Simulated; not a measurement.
# Pt2LaK, HSE06: a self-consistent calculation at fixed positions

Program: an electronic-structure code (development build), plane waves with its own PAW datasets. The cell is a known structure type with other elements put in, at an estimated volume. It was generated, and needn't be a real material.

## Input

Lengths are in Å, energies in eV and positions fractional. Keys for the starting density, mixing and convergence are left out.

```yaml
crystal:
  lattice:
    - [4.159799, 0.0, 0.0]
    - [-2.079899, 3.602496, 0.0]
    - [-2.079899, 1.200832, 7.129201]
  atoms:
    - { symbol: Pt, position: [0.23718, 0.76282, 0.71154] }
    - { symbol: Pt, position: [0.76282, 0.23718, 0.28846] }
    - { symbol: La, position: [0.5, 0.5, 0.5] }
    - { symbol: K, position: [0.0, 0.0, 0.0] }
kpoints:
  mp_grid: { grid: [3, 3, 2], shift: [0, 0, 0] }
magnetization:
  spin_polarized: false
scf:
  occupations: { method: fermi_dirac }
hamiltonian:
  pseudopotentials: { kind: paw }
  xc: hse06
basis:
  ecutwfc: 420
```

## Result

The hybrid ran on the mesh above. Its free energy and density were then corrected to a 5×5×3 mesh, by adding the change that a PBE run showed between the two meshes.

- Free energy: -32845.4589 eV per cell, -8211.3647 eV per atom (its zero depends on the PAW datasets)
- Valence electrons: 56
- k-points at the start of the run: 8
- Spin: not polarised

Electrons near each atom are the smooth valence density's integral over a sphere (radii in Å: Pt 1.40, La 1.40, K 1.40). The spheres may overlap, only waves up to 11 Å⁻¹ are summed, and the values aren't ionic charges.

| Atom | Electrons |
|---|---|
| Pt 1 | 17.11 |
| Pt 2 | 17.11 |
| La 3 | 8.36 |
| K 4 | 7.92 |

Long-wave Fourier components of the smooth valence density, as its integral over the cell times exp(-iG·r), in electrons:

| h k l | d, Å | Re | Im |
|---|---|---|---|
| 0 0 1 | 7.129 | -8.96 | 0.00 |
| 0 0 2 | 3.565 | -11.3 | 0.00 |
| 0 1 0 | 3.553 | 2.71 | 0.00 |
| 1 0 0 | 3.553 | 2.71 | 0.00 |
| 1 -1 -1 | 3.553 | 2.71 | 0.00 |
| 0 1 1 | 3.414 | -13.6 | 0.00 |
| 1 0 -1 | 3.414 | -13.6 | 0.00 |
| 1 -1 0 | 3.414 | -13.6 | 0.00 |
| 0 1 -1 | 2.988 | 29.7 | 0.00 |
| 1 0 1 | 2.988 | 29.7 | 0.00 |
| 1 -1 -2 | 2.988 | 29.7 | 0.00 |
| 0 1 2 | 2.756 | 9.21 | 0.00 |
| 1 0 -2 | 2.756 | 9.21 | 0.00 |
| 1 -1 1 | 2.756 | 9.21 | 0.00 |

This state isn't known to be the ground state.
